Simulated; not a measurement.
# Ga2Ni4Pr2, PBE: a self-consistent calculation at fixed positions

Program: an electronic-structure code (development build), plane waves with its own PAW datasets. The cell is a known structure type with other elements put in, then strained and with its atoms displaced. It was generated, and needn't be a real material.

## Input

Lengths are in Å, energies in eV and positions fractional. Keys for the starting density, mixing and convergence are left out.

```yaml
crystal:
  lattice:
    - [5.07534, -0.05271, -0.093533]
    - [-0.042443, 4.033332, -0.013732]
    - [-0.12779, -0.0233, 6.847025]
  atoms:
    - { symbol: Ga, position: [0.232593, 0.056759, 0.919621] }
    - { symbol: Ga, position: [0.742905, 0.019642, 0.11995] }
    - { symbol: Ni, position: [0.003972, 0.438059, 0.98094] }
    - { symbol: Ni, position: [0.480001, 0.480137, 0.004133] }
    - { symbol: Ni, position: [0.269166, 0.463496, 0.677896] }
    - { symbol: Ni, position: [0.722077, 0.538312, 0.306676] }
    - { symbol: Pr, position: [0.250317, 0.902306, 0.308635] }
    - { symbol: Pr, position: [0.758993, 0.014839, 0.739533] }
kpoints:
  mp_grid: { grid: [4, 5, 3], shift: [0.5, 0.5, 0.0] }
magnetization:
  spin_polarized: false
scf:
  occupations: { method: fermi_dirac }
  lower_state_search: "off"
hamiltonian:
  pseudopotentials: { kind: paw }
  xc: pbe
basis:
  ecutwfc: 420
```

## Result

- Free energy: -44793.0209 eV per cell, -5599.1276 eV per atom (its zero depends on the PAW datasets)
- Energy extrapolated to zero smearing: -44792.5526 eV per cell
- Valence electrons: 124
- k-points at the start of the run: 30
- Spin: not polarised

Electrons near each atom are the smooth valence density's integral over a sphere (radii in Å: Ga 1.40, Ni 1.38, Pr 1.40). The spheres may overlap, only waves up to 11 Å⁻¹ are summed, and the values aren't ionic charges.

| Atom | Electrons |
|---|---|
| Ga 1 | 13.05 |
| Ga 2 | 12.59 |
| Ni 3 | 18.21 |
| Ni 4 | 18.06 |
| Ni 5 | 17.50 |
| Ni 6 | 17.59 |
| Pr 7 | 10.48 |
| Pr 8 | 10.62 |

Long-wave Fourier components of the smooth valence density, as its integral over the cell times exp(-iG·r), in electrons:

| h k l | d, Å | Re | Im |
|---|---|---|---|
| 0 0 1 | 6.843 | 35.1 | -0.76 |
| 1 0 0 | 5.072 | -3.42 | -2.50 |
| 1 0 -1 | 4.149 | -22.3 | -4.51 |
| 0 1 0 | 4.033 | -24.7 | -8.73 |
| 1 0 1 | 4.004 | 27.2 | 4.35 |
| 0 1 -1 | 3.486 | -15.8 | -10.9 |
| 0 1 1 | 3.463 | 8.15 | -13.7 |
| 0 0 2 | 3.422 | 2.91 | 2.93 |
| 1 -1 0 | 3.189 | 10.7 | 8.04 |
| 1 1 0 | 3.124 | 0.78 | -0.32 |
| 1 -1 -1 | 2.910 | 23.8 | 1.97 |
| 1 0 -2 | 2.887 | 1.33 | -14.0 |
| 1 1 -1 | 2.873 | 21.6 | 3.40 |
| 1 -1 1 | 2.872 | -21.8 | 7.60 |

This state isn't known to be the ground state.
